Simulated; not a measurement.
# Co2Se8Sn2Cu4, r2SCAN: a self-consistent calculation at fixed positions

Program: an electronic-structure code (development build), plane waves with its own PAW datasets. The cell is a slab in vacuum. It was generated, and needn't be a real material.

## Input

Lengths are in Å, energies in eV and positions fractional. Keys for the starting density, mixing and convergence are left out.

```yaml
crystal:
  lattice:
    - [5.788008, 0.0, 0.0]
    - [-0.046697, 5.799533, 0.0]
    - [0.0, 0.0, 27.31474959]
  atoms:
    - { symbol: Co, position: [0.810959, 0.198853, 0.3726532] }
    - { symbol: Co, position: [0.291676, 0.694833, 0.5714883] }
    - { symbol: Se, position: [0.044939, 0.432139, 0.31350566] }
    - { symbol: Se, position: [0.542695, 0.89865, 0.51998689] }
    - { symbol: Se, position: [0.578536, 0.410137, 0.426092] }
    - { symbol: Se, position: [0.079521, 0.928539, 0.63797755] }
    - { symbol: Se, position: [0.566351, 0.937541, 0.31118718] }
    - { symbol: Se, position: [0.07266, 0.456542, 0.52134821] }
    - { symbol: Se, position: [0.053073, 0.973738, 0.42699557] }
    - { symbol: Se, position: [0.528533, 0.478352, 0.6319458] }
    - { symbol: Sn, position: [0.312687, 0.682734, 0.370037] }
    - { symbol: Sn, position: [0.798663, 0.214202, 0.57589154] }
    - { symbol: Cu, position: [0.832596, 0.698532, 0.47731802] }
    - { symbol: Cu, position: [0.278938, 0.200313, 0.68881282] }
    - { symbol: Cu, position: [0.295153, 0.18608, 0.47498615] }
    - { symbol: Cu, position: [0.824617, 0.656933, 0.68264039] }
kpoints:
  mp_grid: { grid: [3, 3, 1], shift: [0.0, 0.5, 0.0] }
magnetization:
  spin_polarized: false
scf:
  occupations: { method: fermi_dirac, width: 0.0692 }
  lower_state_search: "off"
hamiltonian:
  pseudopotentials: { kind: paw }
  xc: r2scan
efield:
  axis: 3
  dipole_correction: true
  amplitude: -0.258
basis:
  ecutwfc: 500
```

## Result

- Free energy: -92687.7727 eV per cell, -5792.9858 eV per atom (its zero depends on the PAW datasets)
- Energy extrapolated to zero smearing: -92687.6428 eV per cell
- Valence electrons: 266
- k-points at the start of the run: 5
- Spin: not polarised

Electrons near each atom are the smooth valence density's integral over a sphere (radii in Å: Co 1.39, Se 1.40, Sn 1.40, Cu 1.40). The spheres may overlap, only waves up to 11 Å⁻¹ are summed, and the values aren't ionic charges.

| Atom | Electrons |
|---|---|
| Co 1 | 16.31 |
| Co 2 | 16.50 |
| Se 3 | 14.83 |
| Se 4 | 15.09 |
| Se 5 | 15.07 |
| Se 6 | 14.99 |
| Se 7 | 14.79 |
| Se 8 | 15.21 |
| Se 9 | 15.11 |
| Se 10 | 15.02 |
| Sn 11 | 12.11 |
| Sn 12 | 12.09 |
| Cu 13 | 18.58 |
| Cu 14 | 18.15 |
| Cu 15 | 18.62 |
| Cu 16 | 18.20 |

Long-wave Fourier components of the smooth valence density, as its integral over the cell times exp(-iG·r), in electrons:

| h k l | d, Å | Re | Im |
|---|---|---|---|
| 0 0 1 | 27.315 | -194 | 5.06 |
| 0 0 2 | 13.657 | 49.8 | -2.00 |
| 0 0 3 | 9.105 | 37.4 | -8.78 |
| 0 0 4 | 6.829 | -18.5 | 17.9 |
| 0 1 0 | 5.800 | -6.81 | 0.81 |
| 1 0 0 | 5.788 | 8.41 | -6.38 |
| 0 1 1 | 5.673 | -3.87 | -9.98 |
| 0 1 -1 | 5.673 | 13.2 | 4.57 |
| 1 0 1 | 5.662 | 6.23 | 6.37 |
| 1 0 -1 | 5.662 | -16.6 | 4.16 |
| 0 0 5 | 5.463 | -38.6 | -16.1 |
| 0 1 2 | 5.338 | 15.8 | 15.5 |
| 0 1 -2 | 5.338 | -15.8 | -3.76 |
| 1 0 2 | 5.329 | -14.4 | -1.82 |

This state isn't known to be the ground state.
